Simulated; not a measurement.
# CuO6TeK2, PBE: a self-consistent calculation at fixed positions

Program: an electronic-structure code (development build), plane waves with its own PAW datasets. The cell is a known structure type with other elements put in, then strained and with its atoms displaced. It was generated, and needn't be a real material.

## Input

Lengths are in Å, energies in eV and positions fractional. Keys for the starting density, mixing and convergence are left out.

```yaml
crystal:
  lattice:
    - [0.005798, 5.616635, 0.003367]
    - [5.6495, 0.005798, -0.018863]
    - [2.84223, 2.808614, -4.378568]
  atoms:
    - { symbol: Cu, position: [0.987019, 0.005366, 0.016615] }
    - { symbol: O, position: [0.232443, 0.245664, 0.000373] }
    - { symbol: O, position: [0.280807, 0.762031, 0.986915] }
    - { symbol: O, position: [0.751758, 0.700266, 0.05591] }
    - { symbol: O, position: [0.758469, 0.255798, 0.978058] }
    - { symbol: Te, position: [0.543607, 0.451214, 0.020674] }
    - { symbol: O, position: [0.262159, 0.264552, 0.452229] }
    - { symbol: O, position: [0.691589, 0.737496, 0.569519] }
    - { symbol: K, position: [0.75854, 0.237148, 0.496554] }
    - { symbol: K, position: [0.237778, 0.764704, 0.51347] }
kpoints:
  mp_grid: { grid: [4, 4, 4], shift: [0.5, 0.5, 0.5] }
magnetization:
  spin_polarized: false
scf:
  occupations: { method: fermi_dirac, width: 0.0315 }
  lower_state_search: "off"
hamiltonian:
  pseudopotentials: { kind: paw }
  xc: pbe
basis:
  ecutwfc: 420
```

## Result

- Free energy: -20076.8556 eV per cell, -2007.6856 eV per atom (its zero depends on the PAW datasets)
- Energy extrapolated to zero smearing: -20076.8359 eV per cell
- Valence electrons: 89
- k-points at the start of the run: 32
- Spin: not polarised

Electrons near each atom are the smooth valence density's integral over a sphere (radii in Å: Cu 1.40, O 0.95, Te 1.40, K 1.40). The spheres may overlap, only waves up to 11 Å⁻¹ are summed, and the values aren't ionic charges.

| Atom | Electrons |
|---|---|
| Cu 1 | 18.74 |
| O 2 | 5.54 |
| O 3 | 5.39 |
| O 4 | 5.62 |
| O 5 | 5.98 |
| Te 6 | 15.34 |
| O 7 | 5.61 |
| O 8 | 5.51 |
| K 9 | 7.90 |
| K 10 | 7.89 |

Long-wave Fourier components of the smooth valence density, as its integral over the cell times exp(-iG·r), in electrons:

| h k l | d, Å | Re | Im |
|---|---|---|---|
| 0 1 1 | 4.759 | 0.42 | -4.05 |
| 0 1 0 | 4.730 | 3.97 | -4.52 |
| 1 0 0 | 4.728 | 3.31 | 4.42 |
| 1 0 1 | 4.723 | 5.18 | 4.00 |
| 0 0 1 | 4.371 | 25.5 | -2.80 |
| 1 1 1 | 3.987 | 24.5 | -2.08 |
| 1 -1 0 | 3.979 | 22.5 | -3.45 |
| 1 1 2 | 2.951 | 24.9 | -3.41 |
| 1 -1 -1 | 2.950 | 24.2 | 0.07 |
| 1 1 0 | 2.940 | 24.8 | -3.62 |
| 1 -1 1 | 2.934 | 21.4 | -9.37 |
| 0 2 1 | 2.825 | 22.1 | -0.80 |
| 2 0 1 | 2.808 | 21.9 | -1.12 |
| 0 1 2 | 2.597 | 13.7 | -4.76 |

This state isn't known to be the ground state.
